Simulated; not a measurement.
# Cs2Br6Ni2, PBEsol: a self-consistent calculation at fixed positions

Program: an electronic-structure code (development build), plane waves with its own PAW datasets. The cell is a crystal's, with a point defect. It was generated, and needn't be a real material.

## Input

Lengths are in Å, energies in eV and positions fractional. Keys for the starting density, mixing and convergence are left out.

```yaml
crystal:
  lattice:
    - [7.362103, -0.346335, -0.184061]
    - [-3.980987, 6.07498, -0.028071]
    - [-0.153623, -0.115748, 6.164519]
  atoms:
    - { symbol: Cs, position: [0.356158, 0.680727, 0.747511] }
    - { symbol: Cs, position: [0.672866, 0.336364, 0.241793] }
    - { symbol: Br, position: [0.995881, 0.026805, 0.972201] }
    - { symbol: Ni, position: [0.986114, 0.985577, 0.480054] }
    - { symbol: Br, position: [0.158413, 0.303477, 0.211293] }
    - { symbol: Br, position: [0.850766, 0.176779, 0.733173] }
    - { symbol: Br, position: [0.674373, 0.835182, 0.248044] }
    - { symbol: Ni, position: [0.845695, 0.698913, 0.735169] }
    - { symbol: Br, position: [0.122223, 0.814556, 0.218778] }
    - { symbol: Br, position: [0.323128, 0.167463, 0.774456] }
kpoints:
  mp_grid: { grid: [3, 3, 3], shift: [0.5, 0.0, 0.0] }
magnetization:
  spin_polarized: false
scf:
  occupations: { method: fermi_dirac }
  lower_state_search: "off"
hamiltonian:
  pseudopotentials: { kind: paw }
  xc: pbesol
basis:
  ecutwfc: 420
```

## Result

- Free energy: -39199.0377 eV per cell, -3919.9038 eV per atom (its zero depends on the PAW datasets)
- Energy extrapolated to zero smearing: -39198.8503 eV per cell
- Valence electrons: 96
- k-points at the start of the run: 14
- Spin: not polarised

Electrons near each atom are the smooth valence density's integral over a sphere (radii in Å: Cs 1.40, Br 1.40, Ni 1.38). The spheres may overlap, only waves up to 11 Å⁻¹ are summed, and the values aren't ionic charges.

| Atom | Electrons |
|---|---|
| Cs 1 | 6.70 |
| Cs 2 | 6.71 |
| Br 3 | 6.67 |
| Ni 4 | 17.58 |
| Br 5 | 6.38 |
| Br 6 | 6.18 |
| Br 7 | 6.19 |
| Ni 8 | 17.28 |
| Br 9 | 6.13 |
| Br 10 | 6.15 |

Long-wave Fourier components of the smooth valence density, as the integral over the cell of the density times exp(-iG·r), in electrons:

| h k l | d, Å | Re | Im |
|---|---|---|---|
| 1 -1 0 | 6.515 | 31.0 | -7.74 |
| 0 0 1 | 6.154 | -9.64 | 9.97 |
| 1 0 0 | 5.959 | 29.5 | 11.9 |
| 0 1 0 | 5.877 | 19.0 | 11.6 |
| 1 -1 -1 | 4.527 | -17.1 | -4.66 |
| 1 0 -1 | 4.426 | -4.86 | -8.66 |
| 1 -1 1 | 4.423 | -5.12 | 6.24 |
| 0 1 -1 | 4.344 | 0.83 | -0.21 |
| 0 1 1 | 4.162 | -21.9 | -8.01 |
| 1 0 1 | 4.149 | -17.9 | -0.53 |
| 2 -1 0 | 3.664 | 30.0 | 0.17 |
| 1 -2 0 | 3.607 | 8.55 | -3.76 |
| 1 1 0 | 3.321 | 6.94 | 5.12 |
| 2 -2 0 | 3.257 | 1.79 | -9.67 |

This state isn't known to be the ground state. Spin polarisation was switched off, and a magnetic state may lie much lower.
